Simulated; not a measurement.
# Sr2Be2O8, a composed functional: a self-consistent calculation at fixed positions

Program: an electronic-structure code (development build), plane waves with its own PAW datasets. The cell is a known structure type with other elements put in, at an estimated volume, with no exact symmetry. It was generated, and needn't be a real material.

## Input

Lengths are in Å, energies in eV and positions fractional. Keys for the starting density, mixing and convergence are left out.

```yaml
crystal:
  lattice:
    - [-0.0014567, 4.82258212, 0.00097213]
    - [4.83980079, -0.0014567, 0.00236514]
    - [2.41635368, 2.40940452, -5.72647411]
  atoms:
    - { symbol: Sr, position: [0.848642, 0.65565, 0.747907] }
    - { symbol: Sr, position: [0.141109, 0.398923, 0.261792] }
    - { symbol: Be, position: [0.384976, 0.109444, 0.736373] }
    - { symbol: Be, position: [0.625308, 0.846136, 0.255556] }
    - { symbol: O, position: [0.156593, 0.265993, 0.92697] }
    - { symbol: O, position: [0.774236, 0.922817, 0.421666] }
    - { symbol: O, position: [0.453348, 0.796265, 0.913222] }
    - { symbol: O, position: [0.312198, 0.660447, 0.400745] }
    - { symbol: O, position: [0.850584, 0.698346, 0.080395] }
    - { symbol: O, position: [0.220565, 0.03573, 0.616308] }
    - { symbol: O, position: [0.575427, 0.235166, 0.065842] }
    - { symbol: O, position: [0.722253, 0.338764, 0.600649] }
kpoints:
  mp_grid: { grid: [4, 4, 3], shift: [0.0, 0.0, 0.5] }
magnetization:
  spin_polarized: false
scf:
  occupations: { method: cold, width: 0.2092 }
  lower_state_search: "off"
hamiltonian:
  pseudopotentials: { kind: paw }
  xc:
    exchange: { pbe: { weight: 1.0, kappa: 0.782, mu: 0.1187 } }
    correlation: { pbe: { weight: 1.0, beta: 0.0713 } }
basis:
  ecutwfc: 420
```

## Result

- Free energy: -11600.3510 eV per cell, -966.6959 eV per atom (its zero depends on the PAW datasets)
- Energy extrapolated to zero smearing: -11600.3468 eV per cell
- Valence electrons: 72
- k-points at the start of the run: 26
- Spin: not polarised

Electrons near each atom are the smooth valence density's integral over a sphere (radii in Å: Sr 1.40, Be 1.31, O 0.95). The spheres may overlap, only waves up to 11 Å⁻¹ are summed, and the values aren't ionic charges.

| Atom | Electrons |
|---|---|
| Sr 1 | 8.61 |
| Sr 2 | 8.42 |
| Be 3 | 4.67 |
| Be 4 | 4.12 |
| O 5 | 5.32 |
| O 6 | 5.44 |
| O 7 | 5.50 |
| O 8 | 5.55 |
| O 9 | 5.45 |
| O 10 | 5.55 |
| O 11 | 5.35 |
| O 12 | 5.44 |

Long-wave Fourier components of the smooth valence density, as its integral over the cell times exp(-iG·r), in electrons:

| h k l | d, Å | Re | Im |
|---|---|---|---|
| 0 0 1 | 5.728 | 0.75 | 1.60 |
| 0 1 0 | 4.460 | -3.86 | 2.72 |
| 0 1 1 | 4.457 | -4.16 | 2.43 |
| 1 0 0 | 4.446 | 1.87 | 1.37 |
| 1 0 1 | 4.444 | -6.17 | -0.29 |
| 1 -1 0 | 3.417 | 1.30 | -0.46 |
| 1 1 1 | 3.415 | 2.42 | -0.63 |
| 0 1 -1 | 2.999 | -2.81 | -4.80 |
| 0 1 2 | 2.997 | -2.69 | -1.50 |
| 1 0 -1 | 2.994 | -0.15 | 0.38 |
| 1 0 2 | 2.993 | 2.11 | 0.21 |
| 1 -1 1 | 2.935 | 13.8 | -0.68 |
| 1 1 0 | 2.935 | -9.62 | -1.05 |
| 1 -1 -1 | 2.934 | -9.68 | -2.89 |

This state isn't known to be the ground state.
